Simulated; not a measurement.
# Li2HSiSe4, CAM-B3LYP: a self-consistent calculation at fixed positions

Program: an electronic-structure code (development build), plane waves with its own PAW datasets. The cell is a known structure type with other elements put in, then strained and with its atoms displaced. It was generated, and needn't be a real material.

## Input

Lengths are in Å, energies in eV and positions fractional. Keys for the starting density, mixing and convergence are left out.

```yaml
crystal:
  lattice:
    - [-3.319074, 3.28534, 3.945878]
    - [3.325008, -3.243557, 3.915923]
    - [3.31171, 3.236193, -3.910965]
  atoms:
    - { symbol: Li, position: [0.707463, 0.217611, 0.445045] }
    - { symbol: Li, position: [0.211189, 0.728869, 0.444554] }
    - { symbol: H, position: [0.492658, 0.495411, 0.994516] }
    - { symbol: Si, position: [0.997138, 0.004636, 0.989507] }
    - { symbol: Se, position: [0.349926, 0.330108, 0.385915] }
    - { symbol: Se, position: [0.669915, 0.078093, 0.016742] }
    - { symbol: Se, position: [0.998705, 0.95728, 0.617709] }
    - { symbol: Se, position: [0.020179, 0.643297, 0.969802] }
kpoints:
  mp_grid: { grid: [2, 2, 3], shift: [0, 0, 0] }
magnetization:
  spin_polarized: false
scf:
  occupations: { method: fermi_dirac }
hamiltonian:
  pseudopotentials: { kind: paw }
  xc: cam_b3lyp
basis:
  ecutwfc: 420
```

## Result

The hybrid ran on the mesh above. Its free energy and density were then corrected to a 4×4×4 mesh, by adding the change that a BLYP run showed between the two meshes.

- Free energy: -22992.5717 eV per cell, -2874.0715 eV per atom (its zero depends on the PAW datasets)
- Valence electrons: 75
- k-points at the start of the run: 8
- Spin: not polarised

Electrons near each atom are the smooth valence density's integral over a sphere (radii in Å: Li 1.40, H 0.66, Si 1.40, Se 1.40). The spheres may overlap, only waves up to 11 Å⁻¹ are summed, and the values aren't ionic charges.

| Atom | Electrons |
|---|---|
| Li 1 | 2.99 |
| Li 2 | 2.89 |
| H 3 | 0.34 |
| Si 4 | 4.23 |
| Se 5 | 15.17 |
| Se 6 | 15.11 |
| Se 7 | 15.17 |
| Se 8 | 15.11 |

Long-wave Fourier components of the smooth valence density, as its integral over the cell times exp(-iG·r), in electrons:

| h k l | d, Å | Re | Im |
|---|---|---|---|
| 0 1 0 | 5.075 | 12.1 | -4.23 |
| 1 0 -1 | 5.067 | 10.3 | 0.58 |
| 1 0 0 | 5.046 | 14.3 | -0.77 |
| 0 1 -1 | 4.993 | 13.4 | -0.07 |
| 1 -1 0 | 4.657 | 3.90 | -7.49 |
| 0 0 1 | 4.646 | 5.09 | -0.05 |
| 1 1 -1 | 3.931 | -17.7 | 1.07 |
| 1 -1 -1 | 3.318 | -32.4 | 1.19 |
| 1 -1 1 | 3.261 | -25.9 | 2.85 |
| 1 1 0 | 3.014 | 5.06 | 34.8 |
| 2 0 -1 | 3.014 | -1.96 | -31.5 |
| 0 2 -1 | 2.994 | 3.04 | -39.7 |
| 1 1 -2 | 2.988 | 8.03 | 36.9 |
| 2 -1 -1 | 2.773 | -7.40 | -18.9 |

This state isn't known to be the ground state.
